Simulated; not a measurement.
# IrHg2, r2SCAN: a self-consistent calculation at fixed positions

Program: an electronic-structure code (development build), plane waves with its own PAW datasets. The cell is a known structure type with other elements put in, then strained and with its atoms displaced. It was generated, and needn't be a real material.

## Input

Lengths are in Å, energies in eV and positions fractional. Keys for the starting density, mixing and convergence are left out.

```yaml
crystal:
  lattice:
    - [4.466732, 0.01345, -0.04879]
    - [0.01345, 4.487171, 0.009147]
    - [-0.032141, 0.006026, 2.864503]
  atoms:
    - { symbol: Ir, position: [0.070925, 0.971644, 0.992989] }
    - { symbol: Hg, position: [0.992239, 0.480066, 0.469061] }
    - { symbol: Hg, position: [0.507804, 0.010146, 0.475192] }
kpoints:
  mp_grid: { grid: [4, 4, 6], shift: [0.0, 0.0, 0.5] }
magnetization:
  spin_polarized: false
scf:
  occupations: { method: fermi_dirac }
  lower_state_search: "off"
hamiltonian:
  pseudopotentials: { kind: paw }
  xc: r2scan
basis:
  ecutwfc: 500
```

## Result

- Free energy: -39602.5316 eV per cell, -13200.8439 eV per atom (its zero depends on the PAW datasets)
- Energy extrapolated to zero smearing: -39602.5046 eV per cell
- Valence electrons: 57
- k-points at the start of the run: 48
- Spin: not polarised

Electrons near each atom are the smooth valence density's integral over a sphere (radii in Å: Ir 1.40, Hg 1.40). The spheres may overlap, only waves up to 11 Å⁻¹ are summed, and the values aren't ionic charges.

| Atom | Electrons |
|---|---|
| Ir 1 | 16.35 |
| Hg 2 | 18.85 |
| Hg 3 | 19.02 |

Long-wave Fourier components of the smooth valence density, as its integral over the cell times exp(-iG·r), in electrons:

| h k l | d, Å | Re | Im |
|---|---|---|---|
| 0 1 0 | 4.487 | 13.2 | -0.64 |
| 1 0 0 | 4.466 | 12.0 | -4.18 |
| 1 1 0 | 3.175 | -15.7 | -3.59 |
| 1 -1 0 | 3.156 | -17.5 | -5.32 |
| 0 0 1 | 2.864 | -14.0 | -3.76 |
| 1 0 -1 | 2.436 | 6.76 | -4.28 |
| 0 1 1 | 2.419 | 7.08 | 3.94 |
| 0 1 -1 | 2.409 | 7.84 | 2.53 |
| 1 0 1 | 2.387 | 7.20 | -4.34 |
| 0 2 0 | 2.244 | 24.4 | 3.48 |
| 2 0 0 | 2.233 | 22.5 | -5.31 |
| 1 -1 -1 | 2.141 | 21.8 | -7.49 |
| 1 1 -1 | 2.140 | 23.0 | -4.45 |
| 1 1 1 | 2.113 | 22.5 | 1.99 |

This state isn't known to be the ground state.
